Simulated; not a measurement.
# YOs2Si2, PBE0: a self-consistent calculation at fixed positions

Program: an electronic-structure code (development build), plane waves with its own PAW datasets. The cell is strained, with displaced atoms. It was generated, and needn't be a real material.

## Input

Lengths are in Å, energies in eV and positions fractional. Keys for the starting density, mixing and convergence are left out.

```yaml
crystal:
  lattice:
    - [0.001797, 4.146868, 0.002927]
    - [4.13848, 0.001797, 0.00083]
    - [2.069167, 2.070903, -4.861545]
  atoms:
    - { symbol: "Y", position: [0.987689, 0.030235, 0.989163] }
    - { symbol: Os, position: [0.749059, 0.231477, 0.502219], spin: 2.0 }
    - { symbol: Os, position: [0.278962, 0.741924, 0.498911], spin: 2.0 }
    - { symbol: Si, position: [0.363442, 0.43395, 0.224534] }
    - { symbol: Si, position: [0.633508, 0.632253, 0.769854] }
kpoints:
  mp_grid: { grid: [5, 5, 4], shift: [0, 0, 0] }
magnetization:
  spin_polarized: true
scf:
  occupations: { method: fermi_dirac }
hamiltonian:
  pseudopotentials: { kind: paw }
  xc: pbe0
basis:
  ecutwfc: 420
```

## Result

- Free energy: -27893.1654 eV per cell, -5578.6331 eV per atom (its zero depends on the PAW datasets)
- Energy extrapolated to zero smearing: -27893.1530 eV per cell
- Valence electrons: 51
- k-points at the start of the run: 51
- Spin: collinear
- Total spin moment of the cell: about 0.5 μB

Electrons near each atom are the smooth valence density's integral over a sphere (radii in Å: Y 1.40, Os 1.40, Si 1.40). The spheres may overlap, only waves up to 11 Å⁻¹ are summed, and the values aren't ionic charges. The spin moments are the program's own, from other spheres that don't overlap.

| Atom | Electrons | Spin moment, μB |
|---|---|---|
| Y 1 | 8.85 | 0.03 |
| Os 2 | 15.06 | 0.16 |
| Os 3 | 15.08 | 0.15 |
| Si 4 | 4.09 | 0.00 |
| Si 5 | 4.13 | 0.00 |

Long-wave Fourier components of the smooth valence density, as its integral over the cell times exp(-iG·r), in electrons:

| h k l | d, Å | Re | Im |
|---|---|---|---|
| 0 0 1 | 4.863 | -17.0 | 0.65 |
| 1 0 0 | 3.817 | 2.12 | 0.69 |
| 1 0 1 | 3.813 | 5.35 | 0.73 |
| 0 1 0 | 3.809 | 4.34 | -0.59 |
| 0 1 1 | 3.808 | 3.62 | -0.39 |
| 1 1 1 | 2.931 | -10.6 | -0.50 |
| 1 -1 0 | 2.928 | -10.6 | 4.92 |
| 1 0 -1 | 2.556 | 6.58 | -0.09 |
| 0 1 -1 | 2.553 | 3.95 | -1.27 |
| 1 0 2 | 2.553 | 3.53 | 1.02 |
| 0 1 2 | 2.552 | 5.09 | -0.36 |
| 1 1 0 | 2.511 | 18.8 | -0.53 |
| 1 -1 -1 | 2.509 | 18.4 | -1.71 |
| 1 1 2 | 2.509 | 18.8 | -0.09 |

This state isn't known to be the ground state.
